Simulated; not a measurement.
# H6Ti2B2, BLYP: a self-consistent calculation at fixed positions

Program: an electronic-structure code (development build), plane waves with its own PAW datasets. The cell is a known structure type with other elements put in, then strained and with its atoms displaced. It was generated, and needn't be a real material.

## Input

Lengths are in Å, energies in eV and positions fractional. Keys for the starting density, mixing and convergence are left out.

```yaml
crystal:
  lattice:
    - [2.28703, 3.960313, -0.017393]
    - [-2.289732, 3.961873, -0.049366]
    - [0.035001, -2.681833, 4.850587]
  atoms:
    - { symbol: H, position: [0.955797, 0.257484, 0.74787] }
    - { symbol: H, position: [0.585807, 0.946909, 0.752406] }
    - { symbol: H, position: [0.231028, 0.551807, 0.752388] }
    - { symbol: H, position: [0.06019, 0.744525, 0.272245] }
    - { symbol: H, position: [0.43368, 0.044098, 0.245257] }
    - { symbol: H, position: [0.769614, 0.42062, 0.235176] }
    - { symbol: Ti, position: [0.026063, 0.006566, 0.004407] }
    - { symbol: Ti, position: [0.494422, 0.499381, 0.497097] }
    - { symbol: B, position: [0.263607, 0.237591, 0.753916] }
    - { symbol: B, position: [0.766251, 0.736074, 0.233599] }
kpoints:
  mp_grid: { grid: [5, 5, 4], shift: [0.5, 0.5, 0.5] }
magnetization:
  spin_polarized: false
scf:
  occupations: { method: fermi_dirac }
  lower_state_search: "off"
hamiltonian:
  pseudopotentials: { kind: paw }
  xc: blyp
basis:
  ecutwfc: 420
```

## Result

- Free energy: -5415.9492 eV per cell, -541.5949 eV per atom (its zero depends on the PAW datasets)
- Energy extrapolated to zero smearing: -5415.8718 eV per cell
- Valence electrons: 36
- k-points at the start of the run: 50
- Spin: not polarised

Electrons near each atom are the smooth valence density's integral over a sphere (radii in Å: H 0.66, Ti 1.40, B 1.15). The spheres may overlap, only waves up to 11 Å⁻¹ are summed, and the values aren't ionic charges.

| Atom | Electrons |
|---|---|
| H 1 | 0.75 |
| H 2 | 0.72 |
| H 3 | 0.74 |
| H 4 | 0.78 |
| H 5 | 0.73 |
| H 6 | 0.72 |
| Ti 7 | 10.81 |
| Ti 8 | 10.69 |
| B 9 | 2.75 |
| B 10 | 2.73 |

Long-wave Fourier components of the smooth valence density, as its integral over the cell times exp(-iG·r), in electrons:

| h k l | d, Å | Re | Im |
|---|---|---|---|
| 0 0 1 | 4.827 | 0.31 | -0.44 |
| 1 1 -1 | 3.837 | -0.16 | -1.68 |
| 1 0 0 | 3.825 | 0.21 | -1.74 |
| 0 1 0 | 3.803 | -0.02 | -0.50 |
| 0 1 -1 | 3.507 | 12.5 | -0.45 |
| 1 0 -1 | 3.470 | 12.3 | -0.47 |
| 1 1 0 | 3.450 | 12.0 | -1.27 |
| 1 1 -2 | 2.695 | 16.3 | -1.27 |
| 1 0 1 | 2.678 | 15.4 | -0.88 |
| 0 1 1 | 2.646 | 15.4 | -0.23 |
| 0 0 2 | 2.414 | 7.21 | -0.21 |
| 0 1 -2 | 2.362 | 0.07 | 0.33 |
| 1 0 -2 | 2.334 | -0.63 | -0.72 |
| 1 1 1 | 2.319 | -0.48 | -1.93 |

This state isn't known to be the ground state.
